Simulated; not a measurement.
# W2Li2O8Ni, r2SCAN +U: a self-consistent calculation at fixed positions

Program: an electronic-structure code (development build), plane waves with its own PAW datasets. The cell is a slab in vacuum. It was generated, and needn't be a real material.

## Input

Lengths are in Å, energies in eV and positions fractional. Keys for the starting density, mixing and convergence are left out.

```yaml
crystal:
  lattice:
    - [5.967002, 0.0, 0.0]
    - [0.073672, 4.75382, 0.0]
    - [0.0, 0.0, 20.91053155]
  atoms:
    - { symbol: W, position: [0.789947, 0.913734, 0.4707592] }
    - { symbol: W, position: [0.435453, 0.425096, 0.4582168] }
    - { symbol: Li, position: [0.560092, 0.411852, 0.59350627] }
    - { symbol: Li, position: [0.000958, 0.431504, 0.56294656] }
    - { symbol: O, position: [0.954739, 0.759179, 0.40649373] }
    - { symbol: O, position: [0.277146, 0.575461, 0.52211906] }
    - { symbol: O, position: [0.004575, 0.059895, 0.52161083] }
    - { symbol: O, position: [0.225105, 0.274294, 0.40706663] }
    - { symbol: O, position: [0.512382, 0.11095, 0.51505938] }
    - { symbol: O, position: [0.709786, 0.233065, 0.41260097] }
    - { symbol: O, position: [0.729542, 0.605232, 0.51515476] }
    - { symbol: O, position: [0.49176, 0.745898, 0.41196601] }
    - { symbol: Ni, position: [0.27233, 0.922468, 0.57991213] }
kpoints:
  mp_grid: { grid: [3, 4, 1], shift: [0.5, 0.0, 0.0] }
magnetization:
  spin_polarized: false
scf:
  occupations: { method: fermi_dirac }
  lower_state_search: "off"
hamiltonian:
  pseudopotentials: { kind: paw }
  xc: r2scan
  hubbard:
    projectors: all-electron-ortho-atomic
    sites:
      - { species: Ni, l: d, u_eff: 5.11 }
      - { species: W, l: d, u_eff: 3.42 }
efield:
  axis: 3
  dipole_correction: true
basis:
  ecutwfc: 500
```

## Result

- Free energy: -31585.0585 eV per cell, -2429.6199 eV per atom (its zero depends on the PAW datasets)
- Energy extrapolated to zero smearing: -31584.9085 eV per cell
- Valence electrons: 100
- k-points at the start of the run: 7
- Spin: not polarised

Electrons near each atom are the smooth valence density's integral over a sphere (radii in Å: W 1.40, Li 1.40, O 0.95, Ni 1.38). The spheres may overlap, only waves up to 11 Å⁻¹ are summed, and the values aren't ionic charges.

| Atom | Electrons |
|---|---|
| W 1 | 13.59 |
| W 2 | 13.62 |
| Li 3 | 2.59 |
| Li 4 | 3.10 |
| O 5 | 5.56 |
| O 6 | 5.83 |
| O 7 | 5.78 |
| O 8 | 5.57 |
| O 9 | 5.80 |
| O 10 | 5.62 |
| O 11 | 5.89 |
| O 12 | 5.66 |
| Ni 13 | 17.22 |

Eigenvalues of the Hubbard occupation matrices (for one spin):

- W 1 5d: 0.32 0.35 0.36 0.38 0.40
- W 2 5d: 0.32 0.36 0.37 0.38 0.40
- Ni 13 3d: 0.45 0.97 0.99 0.99 0.99

Long-wave Fourier components of the smooth valence density, as the integral over the cell of the density times exp(-iG·r), in electrons:

| h k l | d, Å | Re | Im |
|---|---|---|---|
| 0 0 1 | 20.910 | -91.4 | -5.06 |
| 0 0 2 | 10.455 | 68.6 | 8.05 |
| 0 0 3 | 6.970 | -38.8 | -7.73 |
| 1 0 0 | 5.966 | -12.0 | -7.62 |
| 1 0 1 | 5.737 | 20.1 | 6.77 |
| 1 0 -1 | 5.737 | 2.23 | 4.89 |
| 0 0 4 | 5.228 | 10.5 | 4.30 |
| 1 0 2 | 5.182 | -24.5 | -3.23 |
| 1 0 -2 | 5.182 | 6.87 | 1.15 |
| 0 1 0 | 4.754 | 9.82 | 6.40 |
| 0 1 1 | 4.636 | -11.5 | 0.05 |
| 0 1 -1 | 4.636 | -5.85 | -11.5 |
| 1 0 3 | 4.533 | 24.1 | -1.39 |
| 1 0 -3 | 4.533 | -13.1 | -9.01 |

This state isn't known to be the ground state. Spin polarisation was switched off, and a magnetic state may lie much lower.
